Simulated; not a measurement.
# Hg2F4, PBE: a self-consistent calculation at fixed positions

Program: an electronic-structure code (development build), plane waves with its own PAW datasets. The cell is a known structure type with other elements put in, at an estimated volume. It was generated, and needn't be a real material.

## Input

Lengths are in Å, energies in eV and positions fractional. Keys for the starting density, mixing and convergence are left out.

```yaml
crystal:
  lattice:
    - [5.197386, 0.0, 0.0]
    - [0.0, 5.197386, 0.0]
    - [0.0, 0.0, 3.461904]
  atoms:
    - { symbol: Hg, position: [0.0, 0.0, 0.0] }
    - { symbol: Hg, position: [0.5, 0.5, 0.5] }
    - { symbol: F, position: [0.3024, 0.3024, 0.0] }
    - { symbol: F, position: [0.1976, 0.8024, 0.5] }
    - { symbol: F, position: [0.6976, 0.6976, 0.0] }
    - { symbol: F, position: [0.8024, 0.1976, 0.5] }
kpoints:
  mp_grid: { grid: [4, 4, 5], shift: [0.0, 0.0, 0.0] }
magnetization:
  spin_polarized: false
scf:
  occupations: { method: fermi_dirac }
  lower_state_search: "off"
hamiltonian:
  pseudopotentials: { kind: paw }
  xc: pbe
basis:
  ecutwfc: 420
```

## Result

- Free energy: -30857.1708 eV per cell, -5142.8618 eV per atom (its zero depends on the PAW datasets)
- Energy extrapolated to zero smearing: -30857.1679 eV per cell
- Valence electrons: 68
- k-points at the start of the run: 18
- Spin: not polarised

Electrons near each atom are the smooth valence density's integral over a sphere (radii in Å: Hg 1.40, F 0.96). The spheres may overlap, only waves up to 11 Å⁻¹ are summed, and the values aren't ionic charges.

| Atom | Electrons |
|---|---|
| Hg 1 | 18.47 |
| Hg 2 | 18.47 |
| F 3 | 6.68 |
| F 4 | 6.68 |
| F 5 | 6.68 |
| F 6 | 6.68 |

Long-wave Fourier components of the smooth valence density, as its integral over the cell times exp(-iG·r), in electrons:

| h k l | d, Å | Re | Im |
|---|---|---|---|
| 1 1 0 | 3.675 | 31.1 | 0.00 |
| 1 -1 0 | 3.675 | 31.1 | 0.00 |
| 0 1 1 | 2.881 | 17.3 | 0.00 |
| 0 1 -1 | 2.881 | 17.3 | 0.00 |
| 1 0 1 | 2.881 | 17.3 | 0.00 |
| 1 0 -1 | 2.881 | 17.3 | 0.00 |
| 0 2 0 | 2.599 | 6.19 | 0.00 |
| 2 0 0 | 2.599 | 6.19 | 0.00 |
| 1 1 1 | 2.520 | -17.6 | 0.00 |
| 1 1 -1 | 2.520 | -17.6 | 0.00 |
| 1 -1 1 | 2.520 | 17.6 | 0.00 |
| 1 -1 -1 | 2.520 | 17.6 | 0.00 |
| 1 2 0 | 2.324 | 10.7 | 0.00 |
| 1 -2 0 | 2.324 | -10.7 | 0.00 |

This state isn't known to be the ground state.
